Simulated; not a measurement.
# Mg4Sn3Sr4, PBE with spin-orbit coupling: a self-consistent calculation at fixed positions

Program: an electronic-structure code (development build), plane waves with its own PAW datasets. The cell is a crystal's, with a point defect. It was generated, and needn't be a real material.

## Input

Lengths are in Å, energies in eV and positions fractional. Keys for the starting density, mixing and convergence are left out.

```yaml
crystal:
  lattice:
    - [8.152281, 0.032326, -0.012637]
    - [0.019443, 4.873561, 3.1e-05]
    - [-0.013518, 5.6e-05, 8.680481]
  atoms:
    - { symbol: Mg, position: [0.673015, 0.240238, 0.034563] }
    - { symbol: Mg, position: [0.842418, 0.763447, 0.552502] }
    - { symbol: Mg, position: [0.157372, 0.25905, 0.436425] }
    - { symbol: Mg, position: [0.398646, 0.816401, 0.941026] }
    - { symbol: Sn, position: [0.234283, 0.791896, 0.55754] }
    - { symbol: Sn, position: [0.813859, 0.261546, 0.416284] }
    - { symbol: Sn, position: [0.687802, 0.786818, 0.910244] }
    - { symbol: Sr, position: [0.522198, 0.238442, 0.683199] }
    - { symbol: Sr, position: [0.990744, 0.794485, 0.218223] }
    - { symbol: Sr, position: [0.01843, 0.19716, 0.817837] }
    - { symbol: Sr, position: [0.500185, 0.754369, 0.268075] }
kpoints:
  mp_grid: { grid: [3, 4, 2], shift: [0.5, 0.0, 0.5] }
magnetization:
  noncollinear: true
  spin_orbit: true
scf:
  occupations: { method: gaussian, width: 0.0158 }
hamiltonian:
  pseudopotentials: { kind: paw_fr }
  xc: pbe
basis:
  ecutwfc: 420
```

## Result

- Free energy: -39955.1811 eV per cell, -3632.2892 eV per atom (its zero depends on the PAW datasets)
- Energy extrapolated to zero smearing: -39955.1805 eV per cell
- Valence electrons: 122
- k-points at the start of the run: 12
- Spin: spinor wavefunctions, with every site's spin moment under 0.01 μB

Electrons near each atom are the smooth valence density's integral over a sphere (radii in Å: Mg 1.40, Sn 1.40, Sr 1.40). The spheres may overlap, only waves up to 11 Å⁻¹ are summed, and the values aren't ionic charges.

| Atom | Electrons |
|---|---|
| Mg 1 | 9.07 |
| Mg 2 | 8.98 |
| Mg 3 | 9.05 |
| Mg 4 | 9.10 |
| Sn 5 | 12.38 |
| Sn 6 | 12.43 |
| Sn 7 | 12.55 |
| Sr 8 | 8.07 |
| Sr 9 | 8.06 |
| Sr 10 | 7.99 |
| Sr 11 | 8.04 |

Long-wave Fourier components of the smooth valence density, as its integral over the cell times exp(-iG·r), in electrons:

| h k l | d, Å | Re | Im |
|---|---|---|---|
| 0 0 1 | 8.680 | -11.2 | 4.45 |
| 1 0 0 | 8.152 | -0.24 | 14.3 |
| 1 0 -1 | 5.952 | -22.6 | 19.2 |
| 1 0 1 | 5.933 | -17.7 | 6.48 |
| 0 1 0 | 4.873 | 13.8 | 10.0 |
| 0 0 2 | 4.340 | 22.6 | 13.7 |
| 0 1 1 | 4.250 | 3.62 | 12.2 |
| 0 1 -1 | 4.250 | 5.35 | 3.10 |
| 1 1 0 | 4.198 | 7.62 | -10.8 |
| 1 -1 0 | 4.168 | -8.64 | 7.16 |
| 2 0 0 | 4.076 | -8.87 | -3.19 |
| 1 0 -2 | 3.836 | 6.59 | 1.74 |
| 1 0 2 | 3.826 | -7.01 | 6.24 |
| 1 1 -1 | 3.781 | -3.48 | 3.00 |

This state isn't known to be the ground state.
